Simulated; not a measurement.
# RbZn4N3, r2SCAN: a self-consistent calculation at fixed positions

Program: an electronic-structure code (development build), plane waves with its own PAW datasets. The cell is a known structure type with other elements put in, at an estimated volume. It was generated, and needn't be a real material.

## Input

Lengths are in Å, energies in eV and positions fractional. Keys for the starting density, mixing and convergence are left out.

```yaml
crystal:
  lattice:
    - [3.833392, 0.0, 0.0]
    - [0.0, 3.833392, 0.0]
    - [0.0, 0.0, 9.515935]
  atoms:
    - { symbol: Rb, position: [0.0, 0.0, 0.5] }
    - { symbol: Zn, position: [0.0, 0.5, 0.15912] }
    - { symbol: Zn, position: [0.5, 0.0, 0.15912] }
    - { symbol: Zn, position: [0.0, 0.5, 0.84088] }
    - { symbol: Zn, position: [0.5, 0.0, 0.84088] }
    - { symbol: "N", position: [0.5, 0.5, 0.29233] }
    - { symbol: "N", position: [0.5, 0.5, 0.70767] }
    - { symbol: "N", position: [0.0, 0.0, 0.0] }
kpoints:
  mp_grid: { grid: [5, 5, 2], shift: [0.5, 0.5, 0.5] }
magnetization:
  spin_polarized: false
scf:
  occupations: { method: fermi_dirac, width: 0.0955 }
  lower_state_search: "off"
hamiltonian:
  pseudopotentials: { kind: paw }
  xc: r2scan
basis:
  ecutwfc: 500
```

## Result

- Free energy: -17732.2843 eV per cell, -2216.5355 eV per atom (its zero depends on the PAW datasets)
- Energy extrapolated to zero smearing: -17732.2840 eV per cell
- Valence electrons: 72
- k-points at the start of the run: 6
- Spin: not polarised

Electrons near each atom are the smooth valence density's integral over a sphere (radii in Å: Rb 1.40, Zn 1.40, N 1.02). The spheres may overlap, only waves up to 11 Å⁻¹ are summed, and the values aren't ionic charges.

| Atom | Electrons |
|---|---|
| Rb 1 | 7.48 |
| Zn 2 | 11.11 |
| Zn 3 | 11.11 |
| Zn 4 | 11.11 |
| Zn 5 | 11.11 |
| N 6 | 4.52 |
| N 7 | 4.52 |
| N 8 | 4.54 |

Long-wave Fourier components of the smooth valence density, as its integral over the cell times exp(-iG·r), in electrons:

| h k l | d, Å | Re | Im |
|---|---|---|---|
| 0 0 1 | 9.516 | 18.9 | 0.00 |
| 0 0 2 | 4.758 | -13.8 | 0.00 |
| 0 1 0 | 3.833 | 1.21 | 0.00 |
| 1 0 0 | 3.833 | 1.21 | 0.00 |
| 0 1 1 | 3.556 | 0.92 | 0.00 |
| 0 1 -1 | 3.556 | 0.92 | 0.00 |
| 1 0 1 | 3.556 | 0.92 | 0.00 |
| 1 0 -1 | 3.556 | 0.92 | 0.00 |
| 0 0 3 | 3.172 | -30.0 | 0.00 |
| 0 1 2 | 2.985 | 13.4 | 0.00 |
| 0 1 -2 | 2.985 | 13.4 | 0.00 |
| 1 0 2 | 2.985 | 13.4 | 0.00 |
| 1 0 -2 | 2.985 | 13.4 | 0.00 |
| 1 1 0 | 2.711 | -18.9 | 0.00 |

This state isn't known to be the ground state.
